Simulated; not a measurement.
# Sn4Cl8, PBE: a self-consistent calculation at fixed positions

Program: an electronic-structure code (development build), plane waves with its own PAW datasets. The cell is a known structure type with other elements put in, at an estimated volume. It was generated, and needn't be a real material.

## Input

Lengths are in Å, energies in eV and positions fractional. Keys for the starting density, mixing and convergence are left out.

```yaml
crystal:
  lattice:
    - [8.972438, 0.0, 0.0]
    - [0.0, 7.64733, 0.0]
    - [0.0, 0.0, 4.518446]
  atoms:
    - { symbol: Sn, position: [0.087, 0.265, 0.25] }
    - { symbol: Sn, position: [0.913, 0.735, 0.75] }
    - { symbol: Sn, position: [0.587, 0.235, 0.75] }
    - { symbol: Sn, position: [0.413, 0.765, 0.25] }
    - { symbol: Cl, position: [0.07, 0.86, 0.25] }
    - { symbol: Cl, position: [0.93, 0.14, 0.75] }
    - { symbol: Cl, position: [0.57, 0.64, 0.75] }
    - { symbol: Cl, position: [0.43, 0.36, 0.25] }
    - { symbol: Cl, position: [0.83, 0.48, 0.25] }
    - { symbol: Cl, position: [0.17, 0.52, 0.75] }
    - { symbol: Cl, position: [0.33, 0.02, 0.75] }
    - { symbol: Cl, position: [0.67, 0.98, 0.25] }
kpoints:
  mp_grid: { grid: [2, 3, 4], shift: [0.0, 0.0, 0.0] }
magnetization:
  spin_polarized: false
scf:
  occupations: { method: fermi_dirac }
  lower_state_search: "off"
hamiltonian:
  pseudopotentials: { kind: paw }
  xc: pbe
basis:
  ecutwfc: 420
```

## Result

- Free energy: -32744.5550 eV per cell, -2728.7129 eV per atom (its zero depends on the PAW datasets)
- Energy extrapolated to zero smearing: -32744.5550 eV per cell
- Valence electrons: 112
- k-points at the start of the run: 12
- Spin: not polarised

Electrons near each atom are the smooth valence density's integral over a sphere (radii in Å: Sn 1.40, Cl 1.28). The spheres may overlap, only waves up to 11 Å⁻¹ are summed, and the values aren't ionic charges.

| Atom | Electrons |
|---|---|
| Sn 1 | 11.86 |
| Sn 2 | 11.86 |
| Sn 3 | 11.86 |
| Sn 4 | 11.86 |
| Cl 5 | 6.19 |
| Cl 6 | 6.19 |
| Cl 7 | 6.19 |
| Cl 8 | 6.19 |
| Cl 9 | 6.17 |
| Cl 10 | 6.17 |
| Cl 11 | 6.17 |
| Cl 12 | 6.17 |

Long-wave Fourier components of the smooth valence density, as its integral over the cell times exp(-iG·r), in electrons:

| h k l | d, Å | Re | Im |
|---|---|---|---|
| 1 1 0 | 5.820 | -1.43 | 0.00 |
| 1 -1 0 | 5.820 | -1.43 | 0.00 |
| 2 0 0 | 4.486 | 21.2 | 0.00 |
| 1 0 1 | 4.036 | -11.8 | 0.00 |
| 1 0 -1 | 4.036 | 11.8 | 0.00 |
| 2 1 0 | 3.869 | -21.0 | 0.00 |
| 2 -1 0 | 3.869 | 21.0 | 0.00 |
| 0 2 0 | 3.824 | -23.1 | 0.00 |
| 1 1 1 | 3.569 | -20.0 | 0.00 |
| 1 1 -1 | 3.569 | 20.0 | 0.00 |
| 1 -1 1 | 3.569 | 20.0 | 0.00 |
| 1 -1 -1 | 3.569 | -20.0 | 0.00 |
| 1 2 0 | 3.518 | 6.92 | 0.00 |
| 1 -2 0 | 3.518 | -6.92 | 0.00 |

This state isn't known to be the ground state.
